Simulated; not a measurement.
# Ag4SeS5Ge2, r2SCAN: a self-consistent calculation at fixed positions

Program: an electronic-structure code (development build), plane waves with its own PAW datasets. The cell is a crystal's, with a point defect. It was generated, and needn't be a real material.

## Input

Lengths are in Å, energies in eV and positions fractional. Keys for the starting density, mixing and convergence are left out.

```yaml
crystal:
  lattice:
    - [5.96365, 3.534851, 0.012346]
    - [6.046908, -3.673528, -0.012802]
    - [0.000245, -0.022537, -6.418954]
  atoms:
    - { symbol: Ag, position: [0.001364, 0.301127, 0.04306] }
    - { symbol: Ag, position: [0.994854, 0.696497, 0.550096] }
    - { symbol: Ag, position: [0.687933, 0.008046, 0.056699] }
    - { symbol: Ag, position: [0.291674, 0.011286, 0.543588] }
    - { symbol: Se, position: [0.320954, 0.683851, 0.681436] }
    - { symbol: S, position: [0.677018, 0.345956, 0.173496] }
    - { symbol: S, position: [0.943615, 0.334938, 0.598095] }
    - { symbol: S, position: [0.060452, 0.641939, 0.102075] }
    - { symbol: S, position: [0.658578, 0.039843, 0.573965] }
    - { symbol: S, position: [0.343395, 0.945905, 0.078445] }
    - { symbol: Ge, position: [0.411252, 0.593095, 0.042623] }
    - { symbol: Ge, position: [0.594075, 0.405973, 0.563128] }
kpoints:
  mp_grid: { grid: [3, 3, 3], shift: [0.5, 0.0, 0.0] }
magnetization:
  spin_polarized: false
scf:
  occupations: { method: fermi_dirac, width: 0.0965 }
  lower_state_search: "off"
hamiltonian:
  pseudopotentials: { kind: paw }
  xc: r2scan
basis:
  ecutwfc: 500
```

## Result

- Free energy: -49028.4346 eV per cell, -4085.7029 eV per atom (its zero depends on the PAW datasets)
- Energy extrapolated to zero smearing: -49028.4336 eV per cell
- Valence electrons: 150
- k-points at the start of the run: 14
- Spin: not polarised

Electrons near each atom are the smooth valence density's integral over a sphere (radii in Å: Ag 1.40, Se 1.40, S 1.32, Ge 1.40). The spheres may overlap, only waves up to 11 Å⁻¹ are summed, and the values aren't ionic charges.

| Atom | Electrons |
|---|---|
| Ag 1 | 18.08 |
| Ag 2 | 18.07 |
| Ag 3 | 17.94 |
| Ag 4 | 18.07 |
| Se 5 | 15.53 |
| S 6 | 5.69 |
| S 7 | 5.35 |
| S 8 | 5.27 |
| S 9 | 5.27 |
| S 10 | 5.31 |
| Ge 11 | 13.37 |
| Ge 12 | 13.19 |

Long-wave Fourier components of the smooth valence density, as its integral over the cell times exp(-iG·r), in electrons:

| h k l | d, Å | Re | Im |
|---|---|---|---|
| 0 0 1 | 6.419 | -3.52 | 9.37 |
| 0 1 0 | 6.243 | -2.29 | 6.92 |
| 1 0 0 | 6.117 | -2.16 | -8.56 |
| 1 1 0 | 6.004 | 15.8 | -1.94 |
| 0 1 1 | 4.489 | -13.2 | -19.9 |
| 0 1 -1 | 4.462 | 13.1 | -9.69 |
| 1 0 -1 | 4.442 | -14.4 | 16.7 |
| 1 0 1 | 4.415 | 13.2 | 10.7 |
| 1 1 -1 | 4.385 | -4.22 | -10.9 |
| 1 1 1 | 4.385 | -1.24 | 8.88 |
| 1 -1 0 | 3.603 | -29.6 | 5.69 |
| 1 2 0 | 3.534 | -59.3 | 8.22 |
| 2 1 0 | 3.465 | -58.8 | -8.78 |
| 0 0 2 | 3.209 | 54.8 | -63.6 |

This state isn't known to be the ground state.
